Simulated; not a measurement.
# Ba3Y3Na3, r2SCAN: a self-consistent calculation at fixed positions

Program: an electronic-structure code (development build), plane waves with its own PAW datasets. The cell is a known structure type with other elements put in, then strained and with its atoms displaced. It was generated, and needn't be a real material.

## Input

Lengths are in Å, energies in eV and positions fractional. Keys for the starting density, mixing and convergence are left out.

```yaml
crystal:
  lattice:
    - [4.047385, 7.004279, 0.010813]
    - [-4.021661, 6.989427, 0.005605]
    - [0.003068, 0.005582, 4.758361]
  atoms:
    - { symbol: Ba, position: [0.57046, 0.425174, 0.473991] }
    - { symbol: Ba, position: [0.407634, 0.013077, 0.502763] }
    - { symbol: Ba, position: [0.008532, 0.572887, 0.491302] }
    - { symbol: "Y", position: [0.352682, 0.329783, 0.995053] }
    - { symbol: "Y", position: [0.67218, 0.65849, 0.988515] }
    - { symbol: Na, position: [0.240328, 0.771912, 0.02002] }
    - { symbol: Na, position: [0.762999, 0.980057, 0.985128] }
    - { symbol: Na, position: [0.997641, 0.231988, 0.982134] }
    - { symbol: "Y", position: [0.013938, 0.992625, 0.460956] }
kpoints:
  mp_grid: { grid: [3, 3, 4], shift: [0.5, 0.0, 0.5] }
magnetization:
  spin_polarized: false
scf:
  occupations: { method: fermi_dirac }
  lower_state_search: "off"
hamiltonian:
  pseudopotentials: { kind: paw }
  xc: r2scan
basis:
  ecutwfc: 500
```

## Result

- Free energy: -33930.7470 eV per cell, -3770.0830 eV per atom (its zero depends on the PAW datasets)
- Energy extrapolated to zero smearing: -33930.5893 eV per cell
- Valence electrons: 90
- k-points at the start of the run: 18
- Spin: not polarised

Electrons near each atom are the smooth valence density's integral over a sphere (radii in Å: Ba 1.40, Y 1.40, Na 1.40). The spheres may overlap, only waves up to 11 Å⁻¹ are summed, and the values aren't ionic charges.

| Atom | Electrons |
|---|---|
| Ba 1 | 7.51 |
| Ba 2 | 7.50 |
| Ba 3 | 7.49 |
| Y 4 | 8.96 |
| Y 5 | 8.93 |
| Na 6 | 8.54 |
| Na 7 | 8.50 |
| Na 8 | 8.51 |
| Y 9 | 8.94 |

Long-wave Fourier components of the smooth valence density, as its integral over the cell times exp(-iG·r), in electrons:

| h k l | d, Å | Re | Im |
|---|---|---|---|
| 1 0 0 | 7.001 | 2.90 | -1.31 |
| 1 1 0 | 6.997 | 3.98 | -0.30 |
| 0 1 0 | 6.979 | 3.81 | 0.35 |
| 0 0 1 | 4.758 | 12.5 | -1.73 |
| 2 1 0 | 4.045 | 7.18 | -7.46 |
| 1 -1 0 | 4.035 | 9.65 | 1.27 |
| 1 2 0 | 4.032 | 7.26 | 3.83 |
| 1 0 1 | 3.940 | -3.27 | 1.38 |
| 1 1 1 | 3.939 | -0.36 | -3.56 |
| 0 1 1 | 3.932 | 0.90 | 0.46 |
| 0 1 -1 | 3.931 | -1.61 | 1.00 |
| 1 0 -1 | 3.931 | 0.02 | 2.88 |
| 1 1 -1 | 3.930 | -1.19 | 3.30 |
| 2 0 0 | 3.501 | 2.79 | 0.40 |

This state isn't known to be the ground state.
